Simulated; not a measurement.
# EuAuZr2F11, PBE: a self-consistent calculation at fixed positions

Program: an electronic-structure code (development build), plane waves with its own PAW datasets. The cell is a known structure type with other elements put in, then strained and with its atoms displaced. It was generated, and needn't be a real material.

## Input

Lengths are in Å, energies in eV and positions fractional. Keys for the starting density, mixing and convergence are left out.

```yaml
crystal:
  lattice:
    - [4.513201, 3.543989, 0.055936]
    - [4.47007, -3.48592, -0.002193]
    - [3.353555, -0.038108, -7.061485]
  atoms:
    - { symbol: Eu, position: [0.988463, 0.013135, 0.993734] }
    - { symbol: Au, position: [0.98215, 0.019733, 0.486535] }
    - { symbol: Zr, position: [0.518888, 0.493981, 0.76952] }
    - { symbol: Zr, position: [0.476724, 0.504502, 0.253763] }
    - { symbol: F, position: [0.478402, 0.514515, 0.503646] }
    - { symbol: F, position: [0.325992, 0.669111, 0.00799] }
    - { symbol: F, position: [0.683767, 0.315583, 0.996195] }
    - { symbol: F, position: [0.252964, 0.229303, 0.359296] }
    - { symbol: F, position: [0.733855, 0.765475, 0.645547] }
    - { symbol: F, position: [0.248579, 0.277671, 0.892977] }
    - { symbol: F, position: [0.720539, 0.722124, 0.102347] }
    - { symbol: F, position: [0.185628, 0.809607, 0.697505] }
    - { symbol: F, position: [0.19415, 0.771863, 0.31883] }
    - { symbol: F, position: [0.786825, 0.162311, 0.316409] }
    - { symbol: F, position: [0.815576, 0.2303, 0.680169] }
kpoints:
  mp_grid: { grid: [4, 4, 3], shift: [0.5, 0.0, 0.5] }
magnetization:
  spin_polarized: false
scf:
  occupations: { method: fermi_dirac }
  lower_state_search: "off"
hamiltonian:
  pseudopotentials: { kind: paw }
  xc: pbe
basis:
  ecutwfc: 420
```

## Result

- Free energy: -39180.4509 eV per cell, -2612.0301 eV per atom (its zero depends on the PAW datasets)
- Energy extrapolated to zero smearing: -39180.0071 eV per cell
- Valence electrons: 137
- k-points at the start of the run: 24
- Spin: not polarised

Electrons near each atom are the smooth valence density's integral over a sphere (radii in Å: Eu 1.40, Au 1.40, Zr 1.40, F 0.96). The spheres may overlap, only waves up to 11 Å⁻¹ are summed, and the values aren't ionic charges.

| Atom | Electrons |
|---|---|
| Eu 1 | 14.92 |
| Au 2 | 18.51 |
| Zr 3 | 10.31 |
| Zr 4 | 10.51 |
| F 5 | 6.79 |
| F 6 | 6.76 |
| F 7 | 6.80 |
| F 8 | 6.79 |
| F 9 | 6.77 |
| F 10 | 6.79 |
| F 11 | 6.80 |
| F 12 | 6.70 |
| F 13 | 6.77 |
| F 14 | 6.82 |
| F 15 | 6.76 |

Long-wave Fourier components of the smooth valence density, as its integral over the cell times exp(-iG·r), in electrons:

| h k l | d, Å | Re | Im |
|---|---|---|---|
| 0 0 1 | 7.081 | -3.07 | -0.43 |
| 1 0 0 | 5.368 | 6.70 | 1.82 |
| 0 1 0 | 5.271 | 6.03 | -2.27 |
| 0 1 1 | 4.965 | -8.65 | -1.40 |
| 1 0 1 | 4.963 | -10.6 | 0.94 |
| 1 1 1 | 4.430 | -3.07 | -2.20 |
| 1 1 0 | 4.068 | 59.9 | 0.29 |
| 1 0 -1 | 3.816 | -1.90 | -0.87 |
| 0 1 -1 | 3.745 | -6.80 | 2.18 |
| 0 0 2 | 3.540 | 12.3 | 5.40 |
| 1 -1 0 | 3.514 | 40.1 | 8.48 |
| 1 1 2 | 3.506 | 6.58 | 3.19 |
| 0 1 2 | 3.429 | 41.9 | -0.49 |
| 1 0 2 | 3.402 | 42.0 | 4.73 |

This state isn't known to be the ground state.
